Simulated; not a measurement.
# La4CuLiO8, revPBE +U: a self-consistent calculation at fixed positions

Program: an electronic-structure code (development build), plane waves with its own PAW datasets. The cell is a slab in vacuum. It was generated, and needn't be a real material.

## Input

Lengths are in Å, energies in eV and positions fractional. Keys for the starting density, mixing and convergence are left out.

```yaml
crystal:
  lattice:
    - [5.354016, 0.0, 0.0]
    - [-0.352973, -5.001657, 0.0]
    - [0.0, 0.0, 17.360817]
  atoms:
    - { symbol: La, position: [0.656922, 0.996432, 0.016288], spin: 0.0 }
    - { symbol: La, position: [0.636774, 0.02107, 0.218035], spin: 0.0 }
    - { symbol: La, position: [0.158497, 0.501171, 0.014963], spin: 0.0 }
    - { symbol: La, position: [0.133885, 0.531352, 0.219783], spin: 0.0 }
    - { symbol: Cu, position: [0.152906, 0.028218, 0.116358], spin: 1.0 }
    - { symbol: Li, position: [0.654383, 0.519893, 0.11799], spin: 0.0 }
    - { symbol: O, position: [0.909139, 0.774305, 0.118985], spin: 0.0 }
    - { symbol: O, position: [0.384085, 0.257956, 0.117153], spin: 0.0 }
    - { symbol: O, position: [0.391001, 0.77097, 0.116177], spin: 0.0 }
    - { symbol: O, position: [0.923913, 0.270051, 0.11624], spin: 0.0 }
    - { symbol: O, position: [0.143311, 0.034547, 0.25129], spin: 0.0 }
    - { symbol: O, position: [0.622462, 0.040913, 0.351792], spin: 0.0 }
    - { symbol: O, position: [0.64325, 0.527095, 0.250705], spin: 0.0 }
    - { symbol: O, position: [0.135129, 0.552405, 0.35335], spin: 0.0 }
kpoints:
  mp_grid: { grid: [4, 4, 1], shift: [0.5, 0.5, 0.0] }
magnetization:
  spin_polarized: true
scf:
  occupations: { method: fermi_dirac, width: 0.1371 }
hamiltonian:
  pseudopotentials: { kind: paw }
  xc: revpbe
  hubbard:
    projectors: all-electron-ortho-atomic
    sites: [{ species: Cu, l: d, u_eff: 3.5 }]
basis:
  ecutwfc: 420
```

## Result

- Free energy: -36410.6320 eV per cell, -2600.7594 eV per atom (its zero depends on the PAW datasets)
- Energy extrapolated to zero smearing: -36410.3917 eV per cell
- Valence electrons: 114
- k-points at the start of the run: 8
- Spin: collinear
- Total spin moment of the cell: about -2.6 μB

Electrons near each atom are the smooth valence density's integral over a sphere (radii in Å: La 1.40, Cu 1.40, Li 1.40, O 0.95). The spheres may overlap, only waves up to 11 Å⁻¹ are summed, and the values aren't ionic charges. The spin moments are the program's own, from other spheres that don't overlap.

| Atom | Electrons | Spin moment, μB |
|---|---|---|
| La 1 | 8.25 | 0.01 |
| La 2 | 8.29 | 0.01 |
| La 3 | 8.27 | 0.01 |
| La 4 | 8.31 | 0.01 |
| Cu 5 | 21.05 | 0.36 |
| Li 6 | 4.32 | 0.01 |
| O 7 | 5.78 | 0.03 |
| O 8 | 5.86 | 0.03 |
| O 9 | 5.74 | 0.06 |
| O 10 | 5.77 | 0.06 |
| O 11 | 5.52 | -0.24 |
| O 12 | 5.23 | -1.30 |
| O 13 | 5.53 | -0.24 |
| O 14 | 5.23 | -1.30 |

Eigenvalues of the Hubbard occupation matrices (spin up; spin down):

- Cu 5 3d: 0.86 0.96 0.99 0.99 0.99; 0.54 0.95 0.99 0.99 0.99

Long-wave Fourier components of the smooth valence density, as the integral over the cell of the density times exp(-iG·r), in electrons:

| h k l | d, Å | Re | Im |
|---|---|---|---|
| 0 0 1 | 17.361 | 51.5 | -75.0 |
| 0 0 2 | 8.680 | -9.23 | -43.8 |
| 0 0 3 | 5.787 | -8.01 | -18.5 |
| 1 0 0 | 5.341 | 9.30 | -13.9 |
| 1 0 1 | 5.105 | -1.99 | -16.0 |
| 1 0 -1 | 5.105 | 16.2 | -3.71 |
| 0 1 0 | 5.002 | 14.9 | -1.95 |
| 0 1 1 | 4.806 | 9.72 | -12.0 |
| 0 1 -1 | 4.806 | 12.2 | 7.98 |
| 1 0 2 | 4.549 | -11.7 | -11.0 |
| 1 0 -2 | 4.549 | 13.6 | 7.74 |
| 0 0 4 | 4.340 | -15.8 | -9.67 |
| 0 1 2 | 4.334 | -1.29 | -14.9 |
| 0 1 -2 | 4.334 | 4.26 | 14.0 |

This state isn't known to be the ground state.
